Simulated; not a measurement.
# Si2Mg4O8, PBE: a self-consistent calculation at fixed positions

Program: an electronic-structure code (development build), plane waves with its own PAW datasets. The cell matches entry 9000273 of the Crystallography Open Database, at 1.004 times its volume per atom.

## Input

Lengths are in Å, energies in eV and positions fractional. Keys for the starting density, mixing and convergence are left out.

```yaml
crystal:
  lattice:
    - [0.0, 5.778175, 0.0]
    - [5.022105, -2.889088, 0.0]
    - [0.0, 0.0, -4.526404]
  atoms:
    - { symbol: Si, position: [0.3309, 0.6618, 0.1462] }
    - { symbol: Si, position: [0.6691, 0.3382, 0.8538] }
    - { symbol: Mg, position: [0.0, 0.0, 0.5] }
    - { symbol: Mg, position: [0.5, 0.0, 0.5] }
    - { symbol: Mg, position: [0.5, 0.5, 0.5] }
    - { symbol: Mg, position: [0.0, 0.5, 0.5] }
    - { symbol: O, position: [0.8292, 0.6584, 0.7781] }
    - { symbol: O, position: [0.1708, 0.3416, 0.2219] }
    - { symbol: O, position: [0.3337, 0.6674, 0.7837] }
    - { symbol: O, position: [0.6663, 0.3326, 0.2163] }
    - { symbol: O, position: [0.347, 0.1728, 0.7804] }
    - { symbol: O, position: [0.1742, 0.8272, 0.2196] }
    - { symbol: O, position: [0.653, 0.8272, 0.2196] }
    - { symbol: O, position: [0.8258, 0.1728, 0.7804] }
kpoints:
  mp_grid: { grid: [4, 4, 4], shift: [0.0, 0.0, 0.5] }
magnetization:
  spin_polarized: false
scf:
  occupations: { method: fermi_dirac }
  lower_state_search: "off"
hamiltonian:
  pseudopotentials: { kind: paw }
  xc: pbe
basis:
  ecutwfc: 420
```

## Result

- Free energy: -13517.0689 eV per cell, -965.5049 eV per atom (its zero depends on the PAW datasets)
- Energy extrapolated to zero smearing: -13517.0689 eV per cell
- Valence electrons: 96
- k-points at the start of the run: 20
- Spin: not polarised

Electrons near each atom are the smooth valence density's integral over a sphere (radii in Å: Si 1.40, Mg 1.40, O 0.95). The spheres may overlap, only waves up to 11 Å⁻¹ are summed, and the values aren't ionic charges.

| Atom | Electrons |
|---|---|
| Si 1 | 7.34 |
| Si 2 | 7.34 |
| Mg 3 | 9.36 |
| Mg 4 | 10.12 |
| Mg 5 | 10.13 |
| Mg 6 | 10.13 |
| O 7 | 5.84 |
| O 8 | 5.84 |
| O 9 | 5.90 |
| O 10 | 5.90 |
| O 11 | 5.84 |
| O 12 | 5.84 |
| O 13 | 5.84 |
| O 14 | 5.84 |

Long-wave Fourier components of the smooth valence density, as the integral over the cell of the density times exp(-iG·r), in electrons:

| h k l | d, Å | Re | Im |
|---|---|---|---|
| 0 1 0 | 5.022 | -3.74 | 0.00 |
| 1 0 0 | 5.008 | -3.91 | 0.00 |
| 1 -1 0 | 5.008 | -3.91 | 0.00 |
| 0 0 1 | 4.526 | -22.2 | 0.00 |
| 0 1 1 | 3.362 | 1.40 | 0.00 |
| 0 1 -1 | 3.362 | -3.22 | 0.00 |
| 1 0 1 | 3.358 | -3.62 | 0.00 |
| 1 0 -1 | 3.358 | 1.51 | 0.00 |
| 1 -1 1 | 3.358 | 1.51 | 0.00 |
| 1 -1 -1 | 3.358 | -3.62 | 0.00 |
| 1 1 0 | 2.897 | 1.80 | 0.00 |
| 1 -2 0 | 2.897 | 1.80 | 0.00 |
| 2 -1 0 | 2.889 | 1.86 | 0.00 |
| 0 2 0 | 2.511 | 9.43 | 0.00 |

This state isn't known to be the ground state.
